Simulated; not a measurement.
# DyPb, PBE: a self-consistent calculation at fixed positions

Program: an electronic-structure code (development build), plane waves with its own PAW datasets. The cell is a known structure type with other elements put in, then strained and with its atoms displaced. It was generated, and needn't be a real material.

## Input

Lengths are in Å, energies in eV and positions fractional. Keys for the starting density, mixing and convergence are left out.

```yaml
crystal:
  lattice:
    - [0.064891, 2.984199, 3.13455]
    - [3.12164, 0.001648, 3.197794]
    - [3.107868, 3.03367, 0.01542]
  atoms:
    - { symbol: Dy, position: [0.958705, 0.983469, 0.990278] }
    - { symbol: Pb, position: [0.486612, 0.530069, 0.349612] }
kpoints:
  mp_grid: { grid: [5, 5, 5], shift: [0.5, 0.0, 0.0] }
magnetization:
  spin_polarized: false
scf:
  occupations: { method: fermi_dirac }
  lower_state_search: "off"
hamiltonian:
  pseudopotentials: { kind: paw }
  xc: pbe
basis:
  ecutwfc: 420
```

## Result

- Free energy: -22508.0215 eV per cell, -11254.0108 eV per atom (its zero depends on the PAW datasets)
- Energy extrapolated to zero smearing: -22507.6503 eV per cell
- Valence electrons: 34
- k-points at the start of the run: 63
- Spin: not polarised

Electrons near each atom are the smooth valence density's integral over a sphere (radii in Å: Dy 1.40, Pb 1.40). The spheres may overlap, only waves up to 11 Å⁻¹ are summed, and the values aren't ionic charges.

| Atom | Electrons |
|---|---|
| Dy 1 | 18.01 |
| Pb 2 | 12.29 |

Long-wave Fourier components of the smooth valence density, as its integral over the cell times exp(-iG·r), in electrons:

| h k l | d, Å | Re | Im |
|---|---|---|---|
| 1 1 1 | 3.588 | 7.02 | -0.79 |
| 0 1 0 | 3.584 | 5.39 | 3.15 |
| 0 0 1 | 3.567 | 8.94 | -6.34 |
| 1 0 0 | 3.490 | 4.85 | 2.85 |
| 1 1 0 | 3.157 | 20.1 | 3.81 |
| 0 1 1 | 3.081 | 18.3 | 7.39 |
| 1 0 1 | 3.007 | 15.8 | 10.4 |
| 1 2 1 | 2.234 | 12.5 | 8.04 |
| 0 1 -1 | 2.195 | 11.8 | -4.03 |
| 1 0 -1 | 2.178 | 12.6 | -1.79 |
| 1 1 2 | 2.171 | 7.45 | 9.17 |
| 2 1 1 | 2.161 | 10.3 | 9.85 |
| 1 -1 0 | 2.134 | 13.8 | 2.72 |
| 1 2 0 | 1.910 | 3.66 | 4.83 |

This state isn't known to be the ground state.
